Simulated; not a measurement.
# Cu2La2Se2O, PBE +U: a self-consistent calculation at fixed positions

Program: an electronic-structure code (development build), plane waves with its own PAW datasets. The cell is a crystal's, with a point defect. It was generated, and needn't be a real material.

## Input

Lengths are in Å, energies in eV and positions fractional. Keys for the starting density, mixing and convergence are left out.

```yaml
crystal:
  lattice:
    - [4.129908, -0.028711, 0.095168]
    - [-0.028711, 4.18554, 0.04653]
    - [0.205856, 0.100648, 9.002615]
  atoms:
    - { symbol: Cu, position: [0.218059, 0.758885, 0.522197] }
    - { symbol: Cu, position: [0.751542, 0.221657, 0.510039] }
    - { symbol: La, position: [0.288931, 0.30883, 0.147808] }
    - { symbol: La, position: [0.780434, 0.743304, 0.864162] }
    - { symbol: Se, position: [0.230809, 0.210627, 0.623699] }
    - { symbol: Se, position: [0.784727, 0.782679, 0.340117] }
    - { symbol: O, position: [0.237279, 0.746848, 0.005928] }
kpoints:
  mp_grid: { grid: [4, 4, 2], shift: [0.0, 0.5, 0.5] }
magnetization:
  spin_polarized: false
scf:
  occupations: { method: cold, width: 0.0199 }
hamiltonian:
  pseudopotentials: { kind: paw }
  xc: pbe
  hubbard:
    projectors: all-electron-ortho-atomic
    sites: [{ species: Cu, l: d, u_eff: 6.7 }]
basis:
  ecutwfc: 420
```

## Result

- Free energy: -37261.0391 eV per cell, -5323.0056 eV per atom (its zero depends on the PAW datasets)
- Energy extrapolated to zero smearing: -37261.0391 eV per cell
- Valence electrons: 98
- k-points at the start of the run: 16
- Spin: not polarised

Electrons near each atom are the smooth valence density's integral over a sphere (radii in Å: Cu 1.40, La 1.40, Se 1.40, O 0.95). The spheres may overlap, only waves up to 11 Å⁻¹ are summed, and the values aren't ionic charges.

| Atom | Electrons |
|---|---|
| Cu 1 | 18.85 |
| Cu 2 | 18.78 |
| La 3 | 8.20 |
| La 4 | 8.17 |
| Se 5 | 15.46 |
| Se 6 | 15.10 |
| O 7 | 5.67 |

Eigenvalues of the Hubbard occupation matrices (for one spin):

- Cu 1 3d: 0.97 0.99 0.99 0.99 0.99
- Cu 2 3d: 0.98 0.99 0.99 0.99 0.99

Long-wave Fourier components of the smooth valence density, as its integral over the cell times exp(-iG·r), in electrons:

| h k l | d, Å | Re | Im |
|---|---|---|---|
| 0 0 1 | 8.994 | -37.6 | 0.82 |
| 0 0 2 | 4.497 | 30.0 | -8.14 |
| 0 1 0 | 4.184 | 7.04 | 5.82 |
| 1 0 0 | 4.126 | 7.95 | -4.79 |
| 0 1 1 | 3.827 | 0.66 | 9.22 |
| 1 0 1 | 3.818 | 5.98 | -1.63 |
| 0 1 -1 | 3.761 | -18.1 | 5.61 |
| 1 0 -1 | 3.687 | -16.9 | -3.74 |
| 1 0 2 | 3.113 | -29.1 | -6.18 |
| 0 1 2 | 3.099 | -23.2 | 0.10 |
| 0 1 -2 | 3.029 | 28.2 | -0.06 |
| 0 0 3 | 2.998 | -11.9 | 15.6 |
| 1 0 -2 | 2.973 | 32.8 | -9.34 |
| 1 -1 0 | 2.960 | -3.77 | -3.17 |

This state isn't known to be the ground state.
